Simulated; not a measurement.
# Hg2Cl2, r2SCAN: a self-consistent calculation at fixed positions

Program: an electronic-structure code (development build), plane waves with its own PAW datasets. The cell is strained, with displaced atoms. It was generated, and needn't be a real material.

## Input

Lengths are in Å, energies in eV and positions fractional. Keys for the starting density, mixing and convergence are left out.

```yaml
crystal:
  lattice:
    - [0.005813, 4.5632, 0.164439]
    - [4.388975, 0.005813, 0.139372]
    - [2.027622, 2.084201, -5.367816]
  atoms:
    - { symbol: Hg, position: [0.175798, 0.095017, 0.762352] }
    - { symbol: Hg, position: [0.887905, 0.85214, 0.259026] }
    - { symbol: Cl, position: [0.299666, 0.318416, 0.282787] }
    - { symbol: Cl, position: [0.637119, 0.657985, 0.707578] }
kpoints:
  mp_grid: { grid: [4, 4, 3], shift: [0.0, 0.5, 0.5] }
magnetization:
  spin_polarized: false
scf:
  occupations: { method: gaussian, width: 0.019 }
  lower_state_search: "off"
hamiltonian:
  pseudopotentials: { kind: paw }
  xc: r2scan
basis:
  ecutwfc: 500
```

## Result

- Free energy: -29825.0741 eV per cell, -7456.2685 eV per atom (its zero depends on the PAW datasets)
- Energy extrapolated to zero smearing: -29825.0741 eV per cell
- Valence electrons: 54
- k-points at the start of the run: 24
- Spin: not polarised

Electrons near each atom are the smooth valence density's integral over a sphere (radii in Å: Hg 1.40, Cl 1.28). The spheres may overlap, only waves up to 11 Å⁻¹ are summed, and the values aren't ionic charges.

| Atom | Electrons |
|---|---|
| Hg 1 | 18.43 |
| Hg 2 | 18.46 |
| Cl 3 | 6.17 |
| Cl 4 | 6.19 |

Long-wave Fourier components of the smooth valence density, as the integral over the cell of the density times exp(-iG·r), in electrons:

| h k l | d, Å | Re | Im |
|---|---|---|---|
| 0 0 1 | 5.501 | -2.20 | -0.12 |
| 1 0 0 | 4.319 | 14.2 | -4.82 |
| 0 1 0 | 4.162 | 17.2 | 3.30 |
| 1 0 1 | 4.105 | 16.4 | -7.96 |
| 0 1 1 | 3.987 | 14.0 | 1.37 |
| 1 -1 0 | 3.159 | 31.5 | -8.29 |
| 1 1 1 | 3.157 | 32.6 | -0.47 |
| 1 0 -1 | 2.963 | -12.4 | 3.64 |
| 0 1 -1 | 2.903 | -9.60 | -3.56 |
| 1 1 0 | 2.857 | -5.54 | -0.87 |
| 1 0 2 | 2.761 | -8.11 | 5.92 |
| 0 0 2 | 2.750 | -28.3 | 2.79 |
| 1 -1 -1 | 2.745 | -4.21 | 0.70 |
| 1 -1 1 | 2.733 | 1.76 | -1.75 |

This state isn't known to be the ground state.
